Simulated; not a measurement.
# MoSi, PBEsol: a self-consistent calculation at fixed positions

Program: an electronic-structure code (development build), plane waves with its own PAW datasets. The cell is a known structure type with other elements put in, at an estimated volume. It was generated, and needn't be a real material.

## Input

Lengths are in Å, energies in eV and positions fractional. Keys for the starting density, mixing and convergence are left out.

```yaml
crystal:
  lattice:
    - [0.0, 2.4570673, 2.4570673]
    - [2.4570673, 0.0, 2.4570673]
    - [2.4570673, 2.4570673, 0.0]
  atoms:
    - { symbol: Mo, position: [0.0, 0.0, 0.0] }
    - { symbol: Si, position: [0.25, 0.25, 0.25] }
kpoints:
  mp_grid: { grid: [6, 6, 6], shift: [0.0, 0.0, 0.0] }
magnetization:
  spin_polarized: false
scf:
  occupations: { method: fermi_dirac, width: 0.0252 }
  lower_state_search: "off"
hamiltonian:
  pseudopotentials: { kind: paw }
  xc: pbesol
basis:
  ecutwfc: 420
```

## Result

- Free energy: -5514.5884 eV per cell, -2757.2942 eV per atom (its zero depends on the PAW datasets)
- Energy extrapolated to zero smearing: -5514.5874 eV per cell
- Valence electrons: 18
- k-points at the start of the run: 16
- Spin: not polarised

Electrons near each atom are the smooth valence density's integral over a sphere (radii in Å: Mo 1.40, Si 1.40). The spheres may overlap, only waves up to 11 Å⁻¹ are summed, and the values aren't ionic charges.

| Atom | Electrons |
|---|---|
| Mo 1 | 13.58 |
| Si 2 | 5.18 |

Long-wave Fourier components of the smooth valence density, as its integral over the cell times exp(-iG·r), in electrons:

| h k l | d, Å | Re | Im |
|---|---|---|---|
| 0 0 1 | 2.837 | 7.31 | -0.97 |
| 0 1 0 | 2.837 | 7.31 | -0.97 |
| 1 0 0 | 2.837 | 7.31 | -0.97 |
| 1 1 1 | 2.837 | 7.31 | 0.97 |
| 0 1 1 | 2.457 | 5.57 | 0.00 |
| 1 0 1 | 2.457 | 5.57 | 0.00 |
| 1 1 0 | 2.457 | 5.57 | 0.00 |
| 0 1 -1 | 1.737 | 3.17 | 0.00 |
| 1 0 -1 | 1.737 | 3.17 | 0.00 |
| 1 1 2 | 1.737 | 3.17 | 0.00 |
| 1 -1 0 | 1.737 | 3.17 | 0.00 |
| 1 2 1 | 1.737 | 3.17 | 0.00 |
| 2 1 1 | 1.737 | 3.17 | 0.00 |
| 0 1 2 | 1.482 | 2.08 | -0.24 |

This state isn't known to be the ground state.
